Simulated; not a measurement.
# Re2O6Rb2, r2SCAN: a self-consistent calculation at fixed positions

Program: an electronic-structure code (development build), plane waves with its own PAW datasets. The cell is a known structure type with other elements put in, at an estimated volume. It was generated, and needn't be a real material.

## Input

Lengths are in Å, energies in eV and positions fractional. Keys for the starting density, mixing and convergence are left out.

```yaml
crystal:
  lattice:
    - [0.0, 3.89555213, 3.89555213]
    - [3.89555213, 0.0, 3.89555213]
    - [3.89555213, 3.89555213, 0.0]
  atoms:
    - { symbol: Re, position: [0.0, 0.0, 0.0], spin: 2.0 }
    - { symbol: Re, position: [0.5, 0.5, 0.5], spin: 2.0 }
    - { symbol: O, position: [0.75, 0.25, 0.25] }
    - { symbol: O, position: [0.25, 0.75, 0.75] }
    - { symbol: O, position: [0.25, 0.75, 0.25] }
    - { symbol: O, position: [0.75, 0.25, 0.75] }
    - { symbol: O, position: [0.25, 0.25, 0.75] }
    - { symbol: O, position: [0.75, 0.75, 0.25] }
    - { symbol: Rb, position: [0.25, 0.25, 0.25] }
    - { symbol: Rb, position: [0.75, 0.75, 0.75] }
kpoints:
  mp_grid: { grid: [4, 4, 4], shift: [0.0, 0.0, 0.0] }
magnetization:
  spin_polarized: true
scf:
  occupations: { method: fermi_dirac, width: 0.0449 }
hamiltonian:
  pseudopotentials: { kind: paw }
  xc: r2scan
basis:
  ecutwfc: 500
```

## Result

- Free energy: -31731.2160 eV per cell, -3173.1216 eV per atom (its zero depends on the PAW datasets)
- Energy extrapolated to zero smearing: -31731.2074 eV per cell
- Valence electrons: 84
- k-points at the start of the run: 36 (the crystal's symmetry wasn't imposed)
- Spin: collinear
- Total spin moment of the cell: about 0.0 μB

Electrons near each atom are the smooth valence density's integral over a sphere (radii in Å: Re 1.40, O 0.95, Rb 1.40). The spheres may overlap, only waves up to 11 Å⁻¹ are summed, and the values aren't ionic charges. The spin moments are the program's own, from other spheres that don't overlap.

| Atom | Electrons | Spin moment, μB |
|---|---|---|
| Re 1 | 14.44 | -0.33 |
| Re 2 | 14.44 | 0.33 |
| O 3 | 5.82 | 0.00 |
| O 4 | 5.82 | 0.00 |
| O 5 | 5.82 | 0.00 |
| O 6 | 5.82 | 0.00 |
| O 7 | 5.82 | 0.00 |
| O 8 | 5.82 | 0.00 |
| Rb 9 | 7.65 | 0.00 |
| Rb 10 | 7.65 | 0.00 |

Long-wave Fourier components of the smooth valence density, as its integral over the cell times exp(-iG·r), in electrons:

| h k l | d, Å | Re | Im |
|---|---|---|---|
| 0 1 1 | 3.896 | 19.1 | 0.00 |
| 1 0 1 | 3.896 | 19.1 | 0.00 |
| 1 1 0 | 3.896 | 19.1 | 0.00 |
| 0 1 -1 | 2.755 | 13.6 | 0.00 |
| 1 0 -1 | 2.755 | 13.6 | 0.00 |
| 1 1 2 | 2.755 | 13.6 | 0.00 |
| 1 2 1 | 2.755 | 13.6 | 0.00 |
| 1 -1 0 | 2.755 | 13.6 | 0.00 |
| 2 1 1 | 2.755 | 13.6 | 0.00 |
| 0 0 2 | 2.249 | -14.9 | 0.00 |
| 0 2 0 | 2.249 | -14.9 | 0.00 |
| 2 0 0 | 2.249 | -14.9 | 0.00 |
| 2 2 2 | 2.249 | -14.9 | 0.00 |
| 0 2 2 | 1.948 | 29.6 | 0.00 |

This state isn't known to be the ground state.
